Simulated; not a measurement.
# Pb2Pd2, PBE: a self-consistent calculation at fixed positions

Program: an electronic-structure code (development build), plane waves with its own PAW datasets. The cell is a known structure type with other elements put in, at an estimated volume. It was generated, and needn't be a real material.

## Input

Lengths are in Å, energies in eV and positions fractional. Keys for the starting density, mixing and convergence are left out.

```yaml
crystal:
  lattice:
    - [4.76123514, 0.0, 0.0]
    - [0.0, 4.76123514, 0.0]
    - [0.0, 0.0, 4.16011198]
  atoms:
    - { symbol: Pb, position: [0.0, 0.0, 0.0] }
    - { symbol: Pb, position: [0.5, 0.5, 0.0] }
    - { symbol: Pd, position: [0.0, 0.5, 0.5], spin: 1, spin_axis: [0.0, 0.0, 1.0] }
    - { symbol: Pd, position: [0.5, 0.0, 0.5], spin: 1, spin_axis: [0.0, 0.0, 1.0] }
kpoints:
  mp_grid: { grid: [4, 4, 4], shift: [0.0, 0.0, 0.0] }
magnetization:
  noncollinear: true
  spin_orbit: false
scf:
  occupations: { method: fermi_dirac }
hamiltonian:
  pseudopotentials: { kind: paw }
  xc: pbe
basis:
  ecutwfc: 420
```

## Result

- Free energy: -37758.7651 eV per cell, -9439.6913 eV per atom (its zero depends on the PAW datasets)
- Energy extrapolated to zero smearing: -37758.7417 eV per cell
- Valence electrons: 64
- k-points at the start of the run: 18
- Spin: spinor wavefunctions, with every site's spin moment under 0.01 μB

Electrons near each atom are the smooth valence density's integral over a sphere (radii in Å: Pb 1.40, Pd 1.40). The spheres may overlap, only waves up to 11 Å⁻¹ are summed, and the values aren't ionic charges.

| Atom | Electrons |
|---|---|
| Pb 1 | 11.94 |
| Pb 2 | 11.94 |
| Pd 3 | 17.06 |
| Pd 4 | 17.06 |

Long-wave Fourier components of the smooth valence density, as the integral over the cell of the density times exp(-iG·r), in electrons:

| h k l | d, Å | Re | Im |
|---|---|---|---|
| 0 0 1 | 4.160 | -8.97 | 0.00 |
| 1 1 0 | 3.367 | -8.73 | 0.00 |
| 1 -1 0 | 3.367 | -8.73 | 0.00 |
| 1 1 1 | 2.617 | 33.4 | 0.00 |
| 1 1 -1 | 2.617 | 33.4 | 0.00 |
| 1 -1 1 | 2.617 | 33.4 | 0.00 |
| 1 -1 -1 | 2.617 | 33.4 | 0.00 |
| 0 2 0 | 2.381 | 29.9 | 0.00 |
| 2 0 0 | 2.381 | 29.9 | 0.00 |
| 0 0 2 | 2.080 | 24.9 | 0.00 |
| 0 2 1 | 2.066 | -6.55 | 0.00 |
| 0 2 -1 | 2.066 | -6.55 | 0.00 |
| 2 0 1 | 2.066 | -6.55 | 0.00 |
| 2 0 -1 | 2.066 | -6.55 | 0.00 |

This state isn't known to be the ground state.
